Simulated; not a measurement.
# Cl, r2SCAN: a self-consistent calculation at fixed positions

Program: an electronic-structure code (development build), plane waves with its own PAW datasets. The system is an isolated atom, molecule or cluster in a periodic box.

## Input

Lengths are in Å, energies in eV and positions fractional. Keys for the starting density, mixing and convergence are left out.

```yaml
crystal:
  lattice:
    - [10.135987, 0.0, 0.0]
    - [0.0, 8.488309, 0.0]
    - [0.0, 0.0, 11.243386]
  atoms:
    - { symbol: Cl, position: [0.698179, 0.278276, 0.512854] }
kpoints:
  mp_grid: { grid: [1, 1, 1], shift: [0.0, 0.0, 0.0] }
magnetization:
  spin_polarized: false
scf:
  occupations: { method: gaussian, width: 0.0471 }
  lower_state_search: "off"
hamiltonian:
  pseudopotentials: { kind: paw }
  xc: r2scan
basis:
  ecutwfc: 500
```

## Result

- Free energy: -1081.6139 eV per cell, -1081.6139 eV per atom (its zero depends on the PAW datasets)
- Energy extrapolated to zero smearing: -1081.5890 eV per cell
- Valence electrons: 7
- k-points at the start of the run: 1
- Spin: not polarised

Electrons near each atom are the smooth valence density's integral over a sphere (radii in Å: Cl 1.28). The spheres may overlap, only waves up to 11 Å⁻¹ are summed, and the values aren't ionic charges.

| Atom | Electrons |
|---|---|
| Cl 1 | 5.83 |

Long-wave Fourier components of the smooth valence density, as its integral over the cell times exp(-iG·r), in electrons:

| h k l | d, Å | Re | Im |
|---|---|---|---|
| 0 0 1 | 11.243 | -6.61 | 0.54 |
| 1 0 0 | 10.136 | -2.10 | 6.21 |
| 0 1 0 | 8.488 | -1.13 | -6.27 |
| 1 0 1 | 7.528 | 1.51 | -6.03 |
| 1 0 -1 | 7.528 | 2.46 | -5.71 |
| 0 1 1 | 6.774 | 1.54 | 5.84 |
| 0 1 -1 | 6.774 | 0.58 | 6.02 |
| 1 1 0 | 6.508 | 5.91 | 0.88 |
| 1 -1 0 | 6.508 | -5.23 | -2.88 |
| 1 1 1 | 5.632 | -5.65 | -0.38 |
| 1 1 -1 | 5.632 | -5.52 | -1.28 |
| 1 -1 1 | 5.632 | 5.17 | 2.32 |
| 1 -1 -1 | 5.632 | 4.73 | 3.12 |
| 0 0 2 | 5.622 | 5.59 | -0.91 |

This state isn't known to be the ground state.
